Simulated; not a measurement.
# NBrSr2, r2SCAN: a self-consistent calculation at fixed positions

Program: an electronic-structure code (development build), plane waves with its own PAW datasets. The cell is a known structure type with other elements put in, then strained and with its atoms displaced. It was generated, and needn't be a real material.

## Input

Lengths are in Å, energies in eV and positions fractional. Keys for the starting density, mixing and convergence are left out.

```yaml
crystal:
  lattice:
    - [2.019463, 3.405575, -0.107037]
    - [-1.937974, 3.358527, 0.028845]
    - [-0.270579, -2.33557, 7.078621]
  atoms:
    - { symbol: "N", position: [0.498362, 0.480442, 0.477058] }
    - { symbol: Br, position: [0.987381, 0.979703, 0.020072] }
    - { symbol: Sr, position: [0.21969, 0.19645, 0.661839] }
    - { symbol: Sr, position: [0.828524, 0.712251, 0.299543] }
kpoints:
  mp_grid: { grid: [5, 5, 3], shift: [0.0, 0.0, 0.0] }
magnetization:
  spin_polarized: false
scf:
  occupations: { method: fermi_dirac }
  lower_state_search: "off"
hamiltonian:
  pseudopotentials: { kind: paw }
  xc: r2scan
basis:
  ecutwfc: 500
```

## Result

- Free energy: -10293.5119 eV per cell, -2573.3780 eV per atom (its zero depends on the PAW datasets)
- Energy extrapolated to zero smearing: -10293.5118 eV per cell
- Valence electrons: 32
- k-points at the start of the run: 38
- Spin: not polarised

Electrons near each atom are the smooth valence density's integral over a sphere (radii in Å: N 1.02, Br 1.40, Sr 1.40). The spheres may overlap, only waves up to 11 Å⁻¹ are summed, and the values aren't ionic charges.

| Atom | Electrons |
|---|---|
| N 1 | 4.74 |
| Br 2 | 6.21 |
| Sr 3 | 8.12 |
| Sr 4 | 8.21 |

Long-wave Fourier components of the smooth valence density, as the integral over the cell of the density times exp(-iG·r), in electrons:

| h k l | d, Å | Re | Im |
|---|---|---|---|
| 0 0 1 | 7.039 | -5.94 | -2.37 |
| 0 0 2 | 3.519 | 0.61 | -1.53 |
| 1 0 0 | 3.362 | 2.96 | -0.25 |
| 0 1 0 | 3.360 | 0.01 | 0.14 |
| 1 1 -1 | 3.350 | -0.26 | 1.18 |
| 1 0 -1 | 3.345 | -2.72 | 3.02 |
| 1 1 0 | 3.200 | -2.26 | -0.08 |
| 0 1 -1 | 3.173 | -2.25 | -0.80 |
| 0 1 1 | 2.908 | 13.5 | 4.07 |
| 1 1 -2 | 2.876 | 13.7 | -0.17 |
| 1 0 1 | 2.796 | 12.0 | 0.21 |
| 1 0 -2 | 2.767 | 3.05 | 0.08 |
| 1 1 1 | 2.612 | 4.70 | 0.79 |
| 0 1 -2 | 2.578 | 4.48 | 1.49 |

This state isn't known to be the ground state.
